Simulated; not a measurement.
# Li3Bi2, PBE: a self-consistent calculation at fixed positions

Program: an electronic-structure code (development build), plane waves with its own PAW datasets. The cell is a crystal's, with a point defect. It was generated, and needn't be a real material.

## Input

Lengths are in Å, energies in eV and positions fractional. Keys for the starting density, mixing and convergence are left out.

```yaml
crystal:
  lattice:
    - [2.359051, 3.913736, 0.025014]
    - [-2.240121, 3.845071, -0.051792]
    - [0.122355, -0.024629, 7.174266]
  atoms:
    - { symbol: Li, position: [0.377883, 0.306271, 0.658332] }
    - { symbol: Li, position: [0.672035, 0.668115, 0.350297] }
    - { symbol: Li, position: [0.992073, 0.007898, 0.523238] }
    - { symbol: Bi, position: [0.331966, 0.350847, 0.241934] }
    - { symbol: Bi, position: [0.688325, 0.641937, 0.741451] }
kpoints:
  mp_grid: { grid: [5, 5, 3], shift: [0.0, 0.5, 0.5] }
magnetization:
  spin_polarized: false
scf:
  occupations: { method: cold, width: 0.0112 }
  lower_state_search: "off"
hamiltonian:
  pseudopotentials: { kind: paw }
  xc: pbe
basis:
  ecutwfc: 420
```

## Result

- Free energy: -25407.4495 eV per cell, -5081.4899 eV per atom (its zero depends on the PAW datasets)
- Energy extrapolated to zero smearing: -25407.4495 eV per cell
- Valence electrons: 39
- k-points at the start of the run: 38
- Spin: not polarised

Electrons near each atom are the smooth valence density's integral over a sphere (radii in Å: Li 1.40, Bi 1.40). The spheres may overlap, only waves up to 11 Å⁻¹ are summed, and the values aren't ionic charges.

| Atom | Electrons |
|---|---|
| Li 1 | 2.89 |
| Li 2 | 2.85 |
| Li 3 | 2.63 |
| Bi 4 | 12.79 |
| Bi 5 | 12.87 |

Long-wave Fourier components of the smooth valence density, as its integral over the cell times exp(-iG·r), in electrons:

| h k l | d, Å | Re | Im |
|---|---|---|---|
| 0 0 1 | 7.171 | -5.67 | 0.49 |
| 1 0 0 | 4.008 | -9.25 | 1.14 |
| 0 1 0 | 3.902 | -11.8 | -0.52 |
| 1 1 0 | 3.878 | -8.71 | 0.50 |
| 0 0 2 | 3.586 | -18.1 | -2.48 |
| 1 0 1 | 3.537 | -14.6 | -0.39 |
| 0 1 -1 | 3.475 | 10.5 | -0.82 |
| 1 0 -1 | 3.461 | 13.1 | -2.10 |
| 1 1 -1 | 3.422 | -13.9 | 1.00 |
| 1 1 1 | 3.400 | 12.3 | 0.64 |
| 0 1 1 | 3.381 | -12.0 | -0.45 |
| 1 0 2 | 2.707 | 6.01 | 0.21 |
| 0 1 -2 | 2.684 | 13.4 | 0.21 |
| 1 1 -2 | 2.643 | 5.39 | -0.34 |

This state isn't known to be the ground state.
